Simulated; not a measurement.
# Ru2In6, r2SCAN: a self-consistent calculation at fixed positions

Program: an electronic-structure code (development build), plane waves with its own PAW datasets. The cell is a known structure type with other elements put in, at an estimated volume. It was generated, and needn't be a real material.

## Input

Lengths are in Å, energies in eV and positions fractional. Keys for the starting density, mixing and convergence are left out.

```yaml
crystal:
  lattice:
    - [5.746385, 0.0, 0.0]
    - [0.0, 5.746385, 0.0]
    - [0.0, 0.0, 5.746385]
  atoms:
    - { symbol: Ru, position: [0.0, 0.0, 0.0] }
    - { symbol: Ru, position: [0.5, 0.5, 0.5] }
    - { symbol: In, position: [0.25, 0.0, 0.5] }
    - { symbol: In, position: [0.5, 0.75, 0.0] }
    - { symbol: In, position: [0.75, 0.0, 0.5] }
    - { symbol: In, position: [0.5, 0.25, 0.0] }
    - { symbol: In, position: [0.0, 0.5, 0.75] }
    - { symbol: In, position: [0.0, 0.5, 0.25] }
kpoints:
  mp_grid: { grid: [3, 3, 3], shift: [0.5, 0.5, 0.5] }
magnetization:
  spin_polarized: false
scf:
  occupations: { method: fermi_dirac }
  lower_state_search: "off"
hamiltonian:
  pseudopotentials: { kind: paw }
  xc: r2scan
basis:
  ecutwfc: 500
```

## Result

- Free energy: -45449.6059 eV per cell, -5681.2007 eV per atom (its zero depends on the PAW datasets)
- Energy extrapolated to zero smearing: -45449.4965 eV per cell
- Valence electrons: 110
- k-points at the start of the run: 4
- Spin: not polarised

Electrons near each atom are the smooth valence density's integral over a sphere (radii in Å: Ru 1.40, In 1.40). The spheres may overlap, only waves up to 11 Å⁻¹ are summed, and the values aren't ionic charges.

| Atom | Electrons |
|---|---|
| Ru 1 | 14.70 |
| Ru 2 | 14.70 |
| In 3 | 11.36 |
| In 4 | 11.36 |
| In 5 | 11.36 |
| In 6 | 11.36 |
| In 7 | 11.36 |
| In 8 | 11.36 |

Long-wave Fourier components of the smooth valence density, as its integral over the cell times exp(-iG·r), in electrons:

| h k l | d, Å | Re | Im |
|---|---|---|---|
| 0 1 1 | 4.063 | 5.35 | 0.00 |
| 0 1 -1 | 4.063 | 5.35 | 0.00 |
| 1 0 1 | 4.063 | 5.35 | 0.00 |
| 1 0 -1 | 4.063 | 5.35 | 0.00 |
| 1 1 0 | 4.063 | 5.35 | 0.00 |
| 1 -1 0 | 4.063 | 5.35 | 0.00 |
| 0 0 2 | 2.873 | 33.0 | 0.00 |
| 0 2 0 | 2.873 | 33.0 | 0.00 |
| 2 0 0 | 2.873 | 33.0 | 0.00 |
| 0 1 2 | 2.570 | 26.0 | 0.00 |
| 0 1 -2 | 2.570 | 26.0 | 0.00 |
| 0 2 1 | 2.570 | -26.0 | 0.00 |
| 0 2 -1 | 2.570 | -26.0 | 0.00 |
| 1 0 2 | 2.570 | -26.0 | 0.00 |

This state isn't known to be the ground state.
